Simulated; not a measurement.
# Zn6P6Ca3, r2SCAN: a self-consistent calculation at fixed positions

Program: an electronic-structure code (development build), plane waves with its own PAW datasets. The cell is a slab in vacuum. It was generated, and needn't be a real material.

## Input

Lengths are in Å, energies in eV and positions fractional. Keys for the starting density, mixing and convergence are left out.

```yaml
crystal:
  lattice:
    - [4.133627, 0.0, 0.0]
    - [2.053511, -7.725449, 0.0]
    - [0.0, 0.0, 19.784827]
  atoms:
    - { symbol: Zn, position: [0.012821, 0.443983, 0.128073] }
    - { symbol: Zn, position: [0.705158, 0.244971, 0.282584] }
    - { symbol: Zn, position: [0.263396, 0.038292, 0.45368] }
    - { symbol: Zn, position: [0.599421, 0.329739, 0.034532] }
    - { symbol: Zn, position: [0.193811, 0.127584, 0.189449] }
    - { symbol: Zn, position: [0.799813, 0.906583, 0.356578] }
    - { symbol: P, position: [0.165898, 0.169936, 0.079995] }
    - { symbol: P, position: [0.798768, 0.962411, 0.235532] }
    - { symbol: P, position: [0.414434, 0.730095, 0.392513] }
    - { symbol: P, position: [0.460169, 0.611992, 0.091346] }
    - { symbol: P, position: [0.055106, 0.415087, 0.247036] }
    - { symbol: P, position: [0.644862, 0.185733, 0.412737] }
    - { symbol: Ca, position: [0.840842, 0.883694, 0.081577] }
    - { symbol: Ca, position: [0.432479, 0.658199, 0.232539] }
    - { symbol: Ca, position: [0.071781, 0.473526, 0.391851] }
kpoints:
  mp_grid: { grid: [5, 3, 1], shift: [0.0, 0.5, 0.0] }
magnetization:
  spin_polarized: false
scf:
  occupations: { method: fermi_dirac }
  lower_state_search: "off"
hamiltonian:
  pseudopotentials: { kind: paw }
  xc: r2scan
basis:
  ecutwfc: 500
```

## Result

- Free energy: -29981.9539 eV per cell, -1998.7969 eV per atom (its zero depends on the PAW datasets)
- Energy extrapolated to zero smearing: -29981.9484 eV per cell
- Valence electrons: 132
- k-points at the start of the run: 8
- Spin: not polarised

Electrons near each atom are the smooth valence density's integral over a sphere (radii in Å: Zn 1.40, P 1.39, Ca 1.40). The spheres may overlap, only waves up to 11 Å⁻¹ are summed, and the values aren't ionic charges.

| Atom | Electrons |
|---|---|
| Zn 1 | 11.47 |
| Zn 2 | 11.33 |
| Zn 3 | 11.06 |
| Zn 4 | 11.06 |
| Zn 5 | 11.46 |
| Zn 6 | 11.29 |
| P 7 | 4.71 |
| P 8 | 4.58 |
| P 9 | 4.45 |
| P 10 | 4.56 |
| P 11 | 4.73 |
| P 12 | 4.53 |
| Ca 13 | 8.36 |
| Ca 14 | 8.44 |
| Ca 15 | 8.40 |

Long-wave Fourier components of the smooth valence density, as its integral over the cell times exp(-iG·r), in electrons:

| h k l | d, Å | Re | Im |
|---|---|---|---|
| 0 0 1 | 19.785 | 5.94 | -87.7 |
| 0 0 2 | 9.892 | -5.93 | -3.54 |
| 0 1 0 | 7.725 | 5.87 | -19.3 |
| 0 1 1 | 7.196 | -26.3 | -10.6 |
| 0 1 -1 | 7.196 | -4.92 | -5.61 |
| 0 0 3 | 6.595 | 1.54 | -29.6 |
| 0 1 2 | 6.089 | -4.30 | 9.85 |
| 0 1 -2 | 6.089 | 9.19 | -12.2 |
| 0 1 3 | 5.016 | -1.77 | -0.14 |
| 0 1 -3 | 5.016 | -6.17 | 2.46 |
| 0 0 4 | 4.946 | -7.23 | 0.20 |
| 0 1 4 | 4.166 | 4.41 | -5.38 |
| 0 1 -4 | 4.166 | 4.04 | -20.5 |
| 1 0 0 | 3.995 | 5.99 | 3.85 |

This state isn't known to be the ground state.
